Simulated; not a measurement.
# P2I4, a composed functional: a self-consistent calculation at fixed positions

Program: an electronic-structure code (development build), plane waves with its own PAW datasets. The cell is a slab in vacuum. It was generated, and needn't be a real material.

## Input

Lengths are in Å, energies in eV and positions fractional. Keys for the starting density, mixing and convergence are left out.

```yaml
crystal:
  lattice:
    - [4.58372, 0.0, 0.0]
    - [1.141795, 6.796621, 0.0]
    - [0.0, 0.0, 21.71267728]
  atoms:
    - { symbol: P, position: [0.783501, 0.239638, 0.50390639] }
    - { symbol: P, position: [0.703503, 0.9323, 0.51697237] }
    - { symbol: I, position: [0.517634, 0.288623, 0.39147637] }
    - { symbol: I, position: [0.910432, 0.895963, 0.60852363] }
    - { symbol: I, position: [0.401387, 0.414915, 0.55789916] }
    - { symbol: I, position: [0.920597, 0.736762, 0.43342329] }
kpoints:
  mp_grid: { grid: [4, 3, 1], shift: [0.0, 0.5, 0.0] }
magnetization:
  spin_polarized: false
scf:
  occupations: { method: fermi_dirac }
  lower_state_search: "off"
hamiltonian:
  pseudopotentials: { kind: paw }
  xc: { exchange: { rpw86: 0.51, pbe: 0.49 }, correlation: lda }
efield:
  axis: 3
  dipole_correction: true
basis:
  ecutwfc: 420
```

## Result

- Free energy: -31956.9426 eV per cell, -5326.1571 eV per atom (its zero depends on the PAW datasets)
- Energy extrapolated to zero smearing: -31956.9418 eV per cell
- Valence electrons: 78
- k-points at the start of the run: 7
- Spin: not polarised

Electrons near each atom are the smooth valence density's integral over a sphere (radii in Å: P 1.39, I 1.40). The spheres may overlap, only waves up to 11 Å⁻¹ are summed, and the values aren't ionic charges.

| Atom | Electrons |
|---|---|
| P 1 | 4.60 |
| P 2 | 4.96 |
| I 3 | 15.04 |
| I 4 | 15.27 |
| I 5 | 15.21 |
| I 6 | 15.13 |

Long-wave Fourier components of the smooth valence density, as its integral over the cell times exp(-iG·r), in electrons:

| h k l | d, Å | Re | Im |
|---|---|---|---|
| 0 0 1 | 21.713 | -66.9 | -0.25 |
| 0 0 2 | 10.856 | 38.7 | 0.12 |
| 0 0 3 | 7.238 | -5.81 | 0.56 |
| 0 1 0 | 6.797 | -1.91 | -0.52 |
| 0 1 1 | 6.486 | -3.33 | 6.05 |
| 0 1 -1 | 6.486 | 9.04 | -5.96 |
| 0 1 2 | 5.761 | 2.01 | -7.02 |
| 0 1 -2 | 5.761 | -11.8 | 8.86 |
| 0 0 4 | 5.428 | -19.1 | -1.74 |
| 0 1 3 | 4.955 | 5.88 | 2.89 |
| 0 1 -3 | 4.955 | 6.48 | -5.62 |
| 1 0 0 | 4.520 | -1.59 | 13.1 |
| 1 0 1 | 4.426 | 2.76 | -4.36 |
| 1 0 -1 | 4.426 | -0.02 | -17.5 |

This state isn't known to be the ground state.
